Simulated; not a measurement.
# Ta6Al2C4, a composed functional: a self-consistent calculation at fixed positions

Program: an electronic-structure code (development build), plane waves with its own PAW datasets. The cell is strained, with displaced atoms. It was generated, and needn't be a real material.

## Input

Lengths are in Å, energies in eV and positions fractional. Keys for the starting density, mixing and convergence are left out.

```yaml
crystal:
  lattice:
    - [3.196886, -0.00937, 0.012161]
    - [-1.606558, 2.751413, -0.038208]
    - [0.075309, -0.229734, 19.867298]
  atoms:
    - { symbol: Ta, position: [0.643321, 0.334807, 0.630977] }
    - { symbol: Ta, position: [0.332562, 0.703295, 0.131186] }
    - { symbol: Ta, position: [0.679575, 0.346986, 0.865985] }
    - { symbol: Ta, position: [0.333064, 0.692347, 0.371947] }
    - { symbol: Ta, position: [0.999385, 0.004139, 0.502628] }
    - { symbol: Ta, position: [0.972244, 0.979081, 0.996144] }
    - { symbol: Al, position: [0.01181, 0.97975, 0.7447] }
    - { symbol: Al, position: [0.975036, 0.963996, 0.245425] }
    - { symbol: C, position: [0.331464, 0.677096, 0.571251] }
    - { symbol: C, position: [0.677855, 0.340624, 0.066781] }
    - { symbol: C, position: [0.357294, 0.668959, 0.930904] }
    - { symbol: C, position: [0.684795, 0.319956, 0.433198] }
kpoints:
  mp_grid: { grid: [6, 7, 1], shift: [0.5, 0.0, 0.5] }
magnetization:
  spin_polarized: false
scf:
  occupations: { method: cold, width: 0.0112 }
  lower_state_search: "off"
hamiltonian:
  pseudopotentials: { kind: paw }
  xc: { exchange: { b88: 0.11, pbe: 0.89 }, correlation: pbe }
basis:
  ecutwfc: 420
```

## Result

- Free energy: -61702.8581 eV per cell, -5141.9048 eV per atom (its zero depends on the PAW datasets)
- Energy extrapolated to zero smearing: -61702.8580 eV per cell
- Valence electrons: 100
- k-points at the start of the run: 21
- Spin: not polarised

Electrons near each atom are the smooth valence density's integral over a sphere (radii in Å: Ta 1.40, Al 1.40, C 1.06). The spheres may overlap, only waves up to 11 Å⁻¹ are summed, and the values aren't ionic charges.

| Atom | Electrons |
|---|---|
| Ta 1 | 11.38 |
| Ta 2 | 11.27 |
| Ta 3 | 11.23 |
| Ta 4 | 11.30 |
| Ta 5 | 11.39 |
| Ta 6 | 11.41 |
| Al 7 | 2.02 |
| Al 8 | 1.98 |
| C 9 | 4.04 |
| C 10 | 3.95 |
| C 11 | 4.02 |
| C 12 | 4.02 |

Long-wave Fourier components of the smooth valence density, as the integral over the cell of the density times exp(-iG·r), in electrons:

| h k l | d, Å | Re | Im |
|---|---|---|---|
| 0 0 1 | 19.863 | -0.35 | 0.98 |
| 0 0 2 | 9.931 | 25.2 | -0.22 |
| 0 0 3 | 6.621 | -0.65 | 0.53 |
| 0 0 4 | 4.966 | -18.1 | 0.81 |
| 0 0 5 | 3.973 | 1.49 | 0.52 |
| 0 0 6 | 3.311 | 10.8 | 0.31 |
| 0 0 7 | 2.837 | 0.80 | 2.42 |
| 1 -1 0 | 2.770 | -5.01 | -1.17 |
| 1 0 0 | 2.756 | -3.91 | 1.16 |
| 1 -1 1 | 2.750 | 11.1 | 2.53 |
| 0 1 0 | 2.746 | -1.84 | 2.04 |
| 1 -1 -1 | 2.736 | -11.1 | -2.15 |
| 1 0 -1 | 2.732 | 11.8 | 1.95 |
| 0 1 -1 | 2.729 | -12.3 | 3.00 |

This state isn't known to be the ground state.
